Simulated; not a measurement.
# Si4Pt4, PBE: a self-consistent calculation at fixed positions

Program: an electronic-structure code (development build), plane waves with its own PAW datasets. The cell is a crystal's, with a point defect. It was generated, and needn't be a real material.

## Input

Lengths are in Å, energies in eV and positions fractional. Keys for the starting density, mixing and convergence are left out.

```yaml
crystal:
  lattice:
    - [5.78624, -0.036149, -0.086484]
    - [-0.034078, 5.473618, 0.050025]
    - [-0.052437, 0.032175, 3.529432]
  atoms:
    - { symbol: Si, position: [0.593012, 0.149543, 0.265215] }
    - { symbol: Pt, position: [0.410704, 0.84002, 0.749525] }
    - { symbol: Si, position: [0.049188, 0.320624, 0.748113] }
    - { symbol: Si, position: [0.896468, 0.65587, 0.264604] }
    - { symbol: Pt, position: [0.237702, 0.039402, 0.209728] }
    - { symbol: Si, position: [0.836898, 0.99196, 0.699213] }
    - { symbol: Pt, position: [0.686089, 0.488889, 0.74866] }
    - { symbol: Pt, position: [0.335073, 0.43641, 0.241529] }
kpoints:
  mp_grid: { grid: [3, 4, 5], shift: [0.5, 0.0, 0.5] }
magnetization:
  spin_polarized: false
scf:
  occupations: { method: fermi_dirac }
  lower_state_search: "off"
hamiltonian:
  pseudopotentials: { kind: paw }
  xc: pbe
basis:
  ecutwfc: 420
```

## Result

- Free energy: -52630.9651 eV per cell, -6578.8706 eV per atom (its zero depends on the PAW datasets)
- Energy extrapolated to zero smearing: -52630.9076 eV per cell
- Valence electrons: 88
- k-points at the start of the run: 31
- Spin: not polarised

Electrons near each atom are the smooth valence density's integral over a sphere (radii in Å: Si 1.40, Pt 1.40). The spheres may overlap, only waves up to 11 Å⁻¹ are summed, and the values aren't ionic charges.

| Atom | Electrons |
|---|---|
| Si 1 | 4.64 |
| Pt 2 | 17.64 |
| Si 3 | 4.12 |
| Si 4 | 3.77 |
| Pt 5 | 18.11 |
| Si 6 | 3.88 |
| Pt 7 | 17.62 |
| Pt 8 | 17.69 |

Long-wave Fourier components of the smooth valence density, as its integral over the cell times exp(-iG·r), in electrons:

| h k l | d, Å | Re | Im |
|---|---|---|---|
| 1 0 0 | 5.784 | -21.9 | -18.0 |
| 0 1 0 | 5.473 | -4.61 | -0.14 |
| 1 -1 0 | 3.999 | 6.40 | -10.6 |
| 1 1 0 | 3.951 | 3.20 | -22.2 |
| 0 0 1 | 3.528 | 2.75 | 0.39 |
| 1 0 -1 | 3.052 | 23.4 | 3.31 |
| 0 1 1 | 2.990 | -12.5 | -5.61 |
| 1 0 1 | 2.973 | -23.3 | -10.7 |
| 0 1 -1 | 2.941 | 15.8 | 3.75 |
| 2 0 0 | 2.892 | -17.2 | 9.96 |
| 0 2 0 | 2.736 | 20.9 | 11.9 |
| 1 -1 -1 | 2.691 | 1.66 | 13.5 |
| 1 1 -1 | 2.641 | -19.7 | -7.21 |
| 1 1 1 | 2.622 | 18.6 | 3.01 |

This state isn't known to be the ground state.
